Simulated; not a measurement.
# Rb2F6Ge, PBE: a self-consistent calculation at fixed positions

Program: an electronic-structure code (development build), plane waves with its own PAW datasets. The cell matches entry 4124692 of the Crystallography Open Database, at 0.985 times its volume per atom.

## Input

Lengths are in Å, energies in eV and positions fractional. Keys for the starting density, mixing and convergence are left out.

```yaml
crystal:
  lattice:
    - [5.791188, 0.0, 0.0]
    - [-2.895594, 5.015318, 0.0]
    - [0.0, 0.0, 4.766287]
  atoms:
    - { symbol: Rb, position: [0.3333, 0.6667, 0.695] }
    - { symbol: Rb, position: [0.6667, 0.3333, 0.305] }
    - { symbol: F, position: [0.144, 0.856, 0.213] }
    - { symbol: F, position: [0.144, 0.288, 0.213] }
    - { symbol: F, position: [0.712, 0.856, 0.213] }
    - { symbol: F, position: [0.856, 0.144, 0.787] }
    - { symbol: F, position: [0.288, 0.144, 0.787] }
    - { symbol: F, position: [0.856, 0.712, 0.787] }
    - { symbol: Ge, position: [0.0, 0.0, 0.0] }
kpoints:
  mp_grid: { grid: [4, 4, 4], shift: [0.0, 0.0, 0.0] }
magnetization:
  spin_polarized: false
scf:
  occupations: { method: fermi_dirac }
  lower_state_search: "off"
hamiltonian:
  pseudopotentials: { kind: paw }
  xc: pbe
basis:
  ecutwfc: 420
```

## Result

- Free energy: -15687.4444 eV per cell, -1743.0494 eV per atom (its zero depends on the PAW datasets)
- Energy extrapolated to zero smearing: -15687.4444 eV per cell
- Valence electrons: 74
- k-points at the start of the run: 24
- Spin: not polarised

Electrons near each atom are the smooth valence density's integral over a sphere (radii in Å: Rb 1.40, F 0.96, Ge 1.40). The spheres may overlap, only waves up to 11 Å⁻¹ are summed, and the values aren't ionic charges.

| Atom | Electrons |
|---|---|
| Rb 1 | 7.46 |
| Rb 2 | 7.46 |
| F 3 | 6.78 |
| F 4 | 6.78 |
| F 5 | 6.78 |
| F 6 | 6.78 |
| F 7 | 6.78 |
| F 8 | 6.78 |
| Ge 9 | 16.00 |

Long-wave Fourier components of the smooth valence density, as its integral over the cell times exp(-iG·r), in electrons:

| h k l | d, Å | Re | Im |
|---|---|---|---|
| 1 0 0 | 5.015 | 18.1 | 0.00 |
| 0 1 0 | 5.015 | 18.1 | 0.00 |
| 1 -1 0 | 5.015 | 18.1 | 0.00 |
| 0 0 1 | 4.766 | 16.0 | 0.00 |
| 1 0 1 | 3.455 | 15.5 | 0.00 |
| 1 0 -1 | 3.455 | 13.3 | 0.00 |
| 0 1 1 | 3.455 | 13.3 | 0.00 |
| 0 1 -1 | 3.455 | 15.5 | 0.00 |
| 1 -1 1 | 3.455 | 13.3 | 0.00 |
| 1 -1 -1 | 3.455 | 15.5 | 0.00 |
| 1 1 0 | 2.896 | 8.34 | 0.00 |
| 2 -1 0 | 2.896 | 8.34 | 0.00 |
| 1 -2 0 | 2.896 | 8.34 | 0.00 |
| 2 0 0 | 2.508 | -8.05 | 0.00 |

This state isn't known to be the ground state.
